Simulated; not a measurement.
# Yb5Se8Tl, PBE: a self-consistent calculation at fixed positions

Program: an electronic-structure code (development build), plane waves with its own PAW datasets. The cell is disordered. It was generated, and needn't be a real material.

## Input

Lengths are in Å, energies in eV and positions fractional. Keys for the starting density, mixing and convergence are left out.

```yaml
crystal:
  lattice:
    - [6.902988, -0.571977, -0.41287]
    - [-0.514326, 7.669981, -1.161028]
    - [0.048426, 1.062955, 7.110994]
  atoms:
    - { symbol: Yb, position: [0.516123, 0.909877, 0.175968] }
    - { symbol: Yb, position: [0.333967, 0.479988, 0.06325] }
    - { symbol: Yb, position: [0.726787, 0.691375, 0.831546] }
    - { symbol: Yb, position: [0.025865, 0.938001, 0.186584] }
    - { symbol: Se, position: [0.556469, 0.028681, 0.764443] }
    - { symbol: Se, position: [0.757764, 0.687353, 0.414526] }
    - { symbol: Se, position: [0.935463, 0.538043, 0.162028] }
    - { symbol: Se, position: [0.448897, 0.334299, 0.704516] }
    - { symbol: Yb, position: [0.22885, 0.715892, 0.664941] }
    - { symbol: Se, position: [0.1858, 0.37541, 0.437029] }
    - { symbol: Se, position: [0.658682, 0.289236, 0.218678] }
    - { symbol: Se, position: [0.912719, 0.187369, 0.887986] }
    - { symbol: Se, position: [0.132632, 0.086821, 0.628621] }
    - { symbol: Tl, position: [0.822209, 0.373198, 0.575767] }
kpoints:
  mp_grid: { grid: [3, 3, 3], shift: [0.5, 0.5, 0.5] }
magnetization:
  spin_polarized: false
scf:
  occupations: { method: fermi_dirac }
  lower_state_search: "off"
hamiltonian:
  pseudopotentials: { kind: paw }
  xc: pbe
basis:
  ecutwfc: 420
```

## Result

- Free energy: -124176.3975 eV per cell, -8869.7427 eV per atom (its zero depends on the PAW datasets)
- Energy extrapolated to zero smearing: -124176.1205 eV per cell
- Valence electrons: 261
- k-points at the start of the run: 14
- Spin: not polarised

Electrons near each atom are the smooth valence density's integral over a sphere (radii in Å: Yb 1.40, Se 1.40, Tl 1.40). The spheres may overlap, only waves up to 11 Å⁻¹ are summed, and the values aren't ionic charges.

| Atom | Electrons |
|---|---|
| Yb 1 | 21.99 |
| Yb 2 | 21.99 |
| Yb 3 | 22.02 |
| Yb 4 | 21.98 |
| Se 5 | 14.96 |
| Se 6 | 15.03 |
| Se 7 | 15.00 |
| Se 8 | 15.01 |
| Yb 9 | 21.96 |
| Se 10 | 15.00 |
| Se 11 | 14.99 |
| Se 12 | 14.89 |
| Se 13 | 14.94 |
| Tl 14 | 11.38 |

Long-wave Fourier components of the smooth valence density, as its integral over the cell times exp(-iG·r), in electrons:

| h k l | d, Å | Re | Im |
|---|---|---|---|
| 0 1 0 | 7.699 | -12.4 | 6.99 |
| 0 0 1 | 7.175 | 10.7 | 3.74 |
| 1 0 0 | 6.858 | 0.09 | 6.54 |
| 1 -1 0 | 5.515 | 8.78 | 3.72 |
| 0 1 -1 | 5.279 | 1.12 | 5.20 |
| 0 1 1 | 5.220 | 11.4 | 8.36 |
| 1 0 -1 | 5.127 | -20.8 | 26.3 |
| 1 0 1 | 4.803 | -4.87 | 2.93 |
| 1 1 0 | 4.801 | -6.93 | 3.29 |
| 1 -1 -1 | 4.469 | 4.30 | 14.6 |
| 1 -1 1 | 4.282 | -1.62 | 21.7 |
| 1 1 -1 | 4.091 | 0.82 | 5.43 |
| 1 1 1 | 3.896 | 14.8 | 19.2 |
| 0 2 0 | 3.850 | 2.16 | 13.4 |

This state isn't known to be the ground state.
